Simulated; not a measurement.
# MgS, a composed functional: a self-consistent calculation at fixed positions

Program: an electronic-structure code (development build), plane waves with its own PAW datasets. The cell is a known structure type with other elements put in, at an estimated volume. It was generated, and needn't be a real material.

## Input

Lengths are in Å, energies in eV and positions fractional. Keys for the starting density, mixing and convergence are left out.

```yaml
crystal:
  lattice:
    - [0.0, 2.595863, 2.595863]
    - [2.595863, 0.0, 2.595863]
    - [2.595863, 2.595863, 0.0]
  atoms:
    - { symbol: Mg, position: [0.0, 0.0, 0.0] }
    - { symbol: S, position: [0.5, 0.5, 0.5] }
kpoints:
  mp_grid: { grid: [4, 4, 4], shift: [0, 0, 0] }
magnetization:
  spin_polarized: false
scf:
  occupations: { method: fermi_dirac }
hamiltonian:
  pseudopotentials: { kind: paw }
  xc:
    exchange: hjs_pbesol
    correlation: pbesol
    exx: { coeff: 0.178, omega: 0.279 }
basis:
  ecutwfc: 420
```

## Result

The hybrid ran on the mesh above. Its free energy and density were then corrected to a 6×6×6 mesh, by adding the change that a PBEsol run showed between the two meshes.

- Free energy: -2806.7113 eV per cell, -1403.3556 eV per atom (its zero depends on the PAW datasets)
- Valence electrons: 16
- k-points at the start of the run: 8
- Spin: not polarised

Electrons near each atom are the smooth valence density's integral over a sphere (radii in Å: Mg 1.40, S 1.32). The spheres may overlap, only waves up to 11 Å⁻¹ are summed, and the values aren't ionic charges.

| Atom | Electrons |
|---|---|
| Mg 1 | 8.96 |
| S 2 | 5.48 |

Long-wave Fourier components of the smooth valence density, as its integral over the cell times exp(-iG·r), in electrons:

| h k l | d, Å | Re | Im |
|---|---|---|---|
| 0 0 1 | 2.997 | 4.36 | 0.00 |
| 0 1 0 | 2.997 | 4.36 | 0.00 |
| 1 0 0 | 2.997 | 4.36 | 0.00 |
| 1 1 1 | 2.997 | 4.36 | 0.00 |
| 0 1 1 | 2.596 | 8.59 | 0.00 |
| 1 0 1 | 2.596 | 8.59 | 0.00 |
| 1 1 0 | 2.596 | 8.59 | 0.00 |
| 0 1 -1 | 1.836 | 5.90 | 0.00 |
| 1 0 -1 | 1.836 | 5.90 | 0.00 |
| 1 1 2 | 1.836 | 5.90 | 0.00 |
| 1 2 1 | 1.836 | 5.90 | 0.00 |
| 1 -1 0 | 1.836 | 5.90 | 0.00 |
| 2 1 1 | 1.836 | 5.90 | 0.00 |
| 0 1 2 | 1.565 | 4.77 | 0.00 |

This state isn't known to be the ground state.
